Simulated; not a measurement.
# Tm2Co4, PBE: a self-consistent calculation at fixed positions

Program: an electronic-structure code (development build), plane waves with its own PAW datasets. The cell is strained, with displaced atoms. It was generated, and needn't be a real material.

## Input

Lengths are in Å, energies in eV and positions fractional. Keys for the starting density, mixing and convergence are left out.

```yaml
crystal:
  lattice:
    - [-0.00055, 3.548541, 3.524162]
    - [3.512418, 0.017825, 3.505787]
    - [3.530344, 3.548093, -0.000102]
  atoms:
    - { symbol: Tm, position: [0.997974, 0.995406, 0.988774] }
    - { symbol: Tm, position: [0.262167, 0.241628, 0.258155] }
    - { symbol: Co, position: [0.625448, 0.638262, 0.614615] }
    - { symbol: Co, position: [0.130777, 0.618965, 0.62865] }
    - { symbol: Co, position: [0.61003, 0.627039, 0.118084] }
    - { symbol: Co, position: [0.62684, 0.122426, 0.630713] }
kpoints:
  mp_grid: { grid: [5, 5, 5], shift: [0.5, 0.5, 0.5] }
magnetization:
  spin_polarized: false
scf:
  occupations: { method: fermi_dirac }
  lower_state_search: "off"
hamiltonian:
  pseudopotentials: { kind: paw }
  xc: pbe
basis:
  ecutwfc: 420
```

## Result

- Free energy: -46327.7487 eV per cell, -7721.2915 eV per atom (its zero depends on the PAW datasets)
- Energy extrapolated to zero smearing: -46327.2469 eV per cell
- Valence electrons: 114
- k-points at the start of the run: 63
- Spin: not polarised

Electrons near each atom are the smooth valence density's integral over a sphere (radii in Å: Tm 1.40, Co 1.39). The spheres may overlap, only waves up to 11 Å⁻¹ are summed, and the values aren't ionic charges.

| Atom | Electrons |
|---|---|
| Tm 1 | 21.02 |
| Tm 2 | 21.03 |
| Co 3 | 16.83 |
| Co 4 | 16.81 |
| Co 5 | 16.81 |
| Co 6 | 16.84 |

Long-wave Fourier components of the smooth valence density, as its integral over the cell times exp(-iG·r), in electrons:

| h k l | d, Å | Re | Im |
|---|---|---|---|
| 1 0 0 | 4.078 | -4.50 | 1.03 |
| 0 0 1 | 4.077 | -2.55 | 3.63 |
| 1 1 1 | 4.077 | 0.33 | -0.81 |
| 0 1 0 | 4.050 | -0.21 | 3.23 |
| 1 0 1 | 3.539 | -0.78 | 3.52 |
| 0 1 1 | 3.522 | -0.28 | 1.68 |
| 1 1 0 | 3.515 | -0.16 | 1.22 |
| 1 1 2 | 2.503 | 27.7 | -2.88 |
| 2 1 1 | 2.501 | 27.4 | 2.53 |
| 1 0 -1 | 2.494 | 27.8 | -2.06 |
| 1 -1 0 | 2.490 | 27.6 | 1.25 |
| 0 1 -1 | 2.488 | 27.6 | -0.08 |
| 1 2 1 | 2.481 | 27.6 | 4.43 |
| 2 1 2 | 2.137 | 25.8 | -21.6 |

This state isn't known to be the ground state.
